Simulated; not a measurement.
# CaF6Pd, PBEsol with spin-orbit coupling: a self-consistent calculation at fixed positions

Program: an electronic-structure code (development build), plane waves with its own PAW datasets. The cell is strained, with displaced atoms. It was generated, and needn't be a real material.

## Input

Lengths are in Å, energies in eV and positions fractional. Keys for the starting density, mixing and convergence are left out.

```yaml
crystal:
  lattice:
    - [2.637351, 4.610651, -0.006109]
    - [-2.715764, 4.655923, -0.042689]
    - [-2.655349, 1.540661, 4.930946]
  atoms:
    - { symbol: Ca, position: [0.497322, 0.002782, 0.500313] }
    - { symbol: F, position: [0.230169, 0.853029, 0.781831] }
    - { symbol: F, position: [0.909255, 0.45362, 0.790239] }
    - { symbol: F, position: [0.638294, 0.114036, 0.802678] }
    - { symbol: F, position: [0.74793, 0.153105, 0.216312] }
    - { symbol: F, position: [0.094733, 0.541867, 0.219189] }
    - { symbol: F, position: [0.354898, 0.901179, 0.211378] }
    - { symbol: Pd, position: [0.997197, 0.002996, 0.997599] }
kpoints:
  mp_grid: { grid: [4, 5, 4], shift: [0.0, 0.0, 0.5] }
magnetization:
  noncollinear: true
  spin_orbit: true
scf:
  occupations: { method: fermi_dirac, width: 0.0262 }
hamiltonian:
  pseudopotentials: { kind: paw_fr }
  xc: pbesol
basis:
  ecutwfc: 420
```

## Result

- Free energy: -13506.6236 eV per cell, -1688.3280 eV per atom (its zero depends on the PAW datasets)
- Energy extrapolated to zero smearing: -13506.6236 eV per cell
- Valence electrons: 70
- k-points at the start of the run: 40
- Spin: spinor wavefunctions, with every site's spin moment under 0.01 μB

Electrons near each atom are the smooth valence density's integral over a sphere (radii in Å: Ca 1.40, F 0.96, Pd 1.40). The spheres may overlap, only waves up to 11 Å⁻¹ are summed, and the values aren't ionic charges.

| Atom | Electrons |
|---|---|
| Ca 1 | 8.51 |
| F 2 | 6.68 |
| F 3 | 6.66 |
| F 4 | 6.70 |
| F 5 | 6.67 |
| F 6 | 6.65 |
| F 7 | 6.68 |
| Pd 8 | 17.92 |

Long-wave Fourier components of the smooth valence density, as its integral over the cell times exp(-iG·r), in electrons:

| h k l | d, Å | Re | Im |
|---|---|---|---|
| 0 0 1 | 4.957 | 16.3 | -0.04 |
| 1 1 0 | 4.436 | 9.11 | 0.50 |
| 0 1 1 | 4.433 | 9.35 | -0.77 |
| 1 0 0 | 4.404 | 10.2 | -0.13 |
| 0 1 0 | 3.985 | 25.1 | -1.14 |
| 1 1 1 | 3.914 | 24.0 | 1.27 |
| 1 0 -1 | 3.901 | 23.8 | 0.01 |
| 1 1 -1 | 2.914 | 13.4 | -0.46 |
| 1 0 1 | 2.901 | 13.3 | 1.62 |
| 0 1 2 | 2.884 | 14.2 | 0.07 |
| 1 2 1 | 2.695 | -0.19 | 0.60 |
| 1 -1 -1 | 2.676 | 1.77 | -0.34 |
| 2 1 0 | 2.656 | 1.28 | -0.28 |
| 0 1 -1 | 2.528 | 5.43 | -0.68 |

This state isn't known to be the ground state.
